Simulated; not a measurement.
# Bi2I6, PBE: a self-consistent calculation at fixed positions

Program: an electronic-structure code (development build), plane waves with its own PAW datasets. The cell is a slab in vacuum. It was generated, and needn't be a real material.

## Input

Lengths are in Å, energies in eV and positions fractional. Keys for the starting density, mixing and convergence are left out.

```yaml
crystal:
  lattice:
    - [7.969581, 0.0, 0.0]
    - [-3.429073, 6.578257, 0.0]
    - [0.0, 0.0, 15.634815]
  atoms:
    - { symbol: Bi, position: [0.336369, 0.355005, 0.182004] }
    - { symbol: Bi, position: [0.453955, 0.885281, 0.065912] }
    - { symbol: I, position: [0.093226, 0.56168, 0.167105] }
    - { symbol: I, position: [0.997533, 0.953931, 0.28606] }
    - { symbol: I, position: [0.206389, 0.142198, 0.019762] }
    - { symbol: I, position: [0.725431, 0.69393, 0.108402] }
    - { symbol: I, position: [0.468214, 0.567446, 0.344041] }
    - { symbol: I, position: [0.588613, 0.073068, 0.211962] }
kpoints:
  mp_grid: { grid: [3, 3, 1], shift: [0.5, 0.0, 0.0] }
magnetization:
  spin_polarized: false
scf:
  occupations: { method: fermi_dirac }
  lower_state_search: "off"
hamiltonian:
  pseudopotentials: { kind: paw }
  xc: pbe
basis:
  ecutwfc: 420
```

## Result

- Free energy: -69871.5978 eV per cell, -8733.9497 eV per atom (its zero depends on the PAW datasets)
- Energy extrapolated to zero smearing: -69871.5575 eV per cell
- Valence electrons: 132
- k-points at the start of the run: 5
- Spin: not polarised

Electrons near each atom are the smooth valence density's integral over a sphere (radii in Å: Bi 1.40, I 1.40). The spheres may overlap, only waves up to 11 Å⁻¹ are summed, and the values aren't ionic charges.

| Atom | Electrons |
|---|---|
| Bi 1 | 12.64 |
| Bi 2 | 12.67 |
| I 3 | 15.02 |
| I 4 | 15.02 |
| I 5 | 15.09 |
| I 6 | 15.04 |
| I 7 | 15.08 |
| I 8 | 15.09 |

Long-wave Fourier components of the smooth valence density, as its integral over the cell times exp(-iG·r), in electrons:

| h k l | d, Å | Re | Im |
|---|---|---|---|
| 0 0 1 | 15.635 | 47.7 | -92.1 |
| 0 0 2 | 7.817 | -23.0 | -38.0 |
| 1 0 0 | 7.067 | -17.1 | -17.7 |
| 0 1 0 | 6.578 | 6.21 | 10.2 |
| 1 -1 0 | 6.559 | 27.0 | 6.95 |
| 1 0 1 | 6.440 | -9.02 | -0.35 |
| 1 0 -1 | 6.440 | 2.10 | -21.9 |
| 0 1 1 | 6.063 | 20.5 | 1.13 |
| 0 1 -1 | 6.063 | 1.77 | -1.95 |
| 1 -1 1 | 6.048 | 7.18 | -19.5 |
| 1 -1 -1 | 6.048 | -8.93 | 9.73 |
| 1 0 2 | 5.242 | -3.50 | -4.91 |
| 1 0 -2 | 5.242 | -2.63 | -10.5 |
| 0 0 3 | 5.212 | -1.21 | -6.61 |

This state isn't known to be the ground state.
